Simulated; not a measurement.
# Ta2Sr, r2SCAN: a self-consistent calculation at fixed positions

Program: an electronic-structure code (development build), plane waves with its own PAW datasets. The cell is a crystal's, with a point defect. It was generated, and needn't be a real material.

## Input

Lengths are in Å, energies in eV and positions fractional. Keys for the starting density, mixing and convergence are left out.

```yaml
crystal:
  lattice:
    - [7.70053, -0.034505, 0.21275]
    - [-0.017253, 3.613375, 0.04007]
    - [0.106375, 0.04007, 3.744438]
  atoms:
    - { symbol: Ta, position: [0.996501, 0.004389, 0.996994] }
    - { symbol: Ta, position: [0.498276, 0.008562, 0.989812] }
    - { symbol: Sr, position: [0.744565, 0.488778, 0.504658] }
kpoints:
  mp_grid: { grid: [3, 5, 5], shift: [0.0, 0.0, 0.0] }
magnetization:
  spin_polarized: false
scf:
  occupations: { method: fermi_dirac }
  lower_state_search: "off"
hamiltonian:
  pseudopotentials: { kind: paw }
  xc: r2scan
basis:
  ecutwfc: 500
```

## Result

- Free energy: -23434.7007 eV per cell, -7811.5669 eV per atom (its zero depends on the PAW datasets)
- Energy extrapolated to zero smearing: -23434.6170 eV per cell
- Valence electrons: 36
- k-points at the start of the run: 38
- Spin: not polarised

Electrons near each atom are the smooth valence density's integral over a sphere (radii in Å: Ta 1.40, Sr 1.40). The spheres may overlap, only waves up to 11 Å⁻¹ are summed, and the values aren't ionic charges.

| Atom | Electrons |
|---|---|
| Ta 1 | 10.69 |
| Ta 2 | 10.71 |
| Sr 3 | 8.28 |

Long-wave Fourier components of the smooth valence density, as its integral over the cell times exp(-iG·r), in electrons:

| h k l | d, Å | Re | Im |
|---|---|---|---|
| 1 0 0 | 7.691 | -0.30 | 8.80 |
| 2 0 0 | 3.845 | 10.4 | 0.14 |
| 0 0 1 | 3.739 | 10.1 | 0.83 |
| 0 1 0 | 3.613 | 9.80 | -1.02 |
| 1 0 1 | 3.440 | 0.02 | -5.46 |
| 1 0 -1 | 3.291 | 0.34 | -4.52 |
| 1 -1 0 | 3.283 | -0.20 | -5.05 |
| 1 1 0 | 3.257 | 0.54 | -4.61 |
| 2 0 1 | 2.759 | 15.7 | 1.02 |
| 2 -1 0 | 2.647 | 14.9 | 0.80 |
| 0 1 1 | 2.627 | 14.6 | 0.17 |
| 2 1 0 | 2.620 | 14.7 | 0.45 |
| 2 0 -1 | 2.609 | 14.6 | 0.28 |
| 0 1 -1 | 2.570 | 14.2 | -0.49 |

This state isn't known to be the ground state.
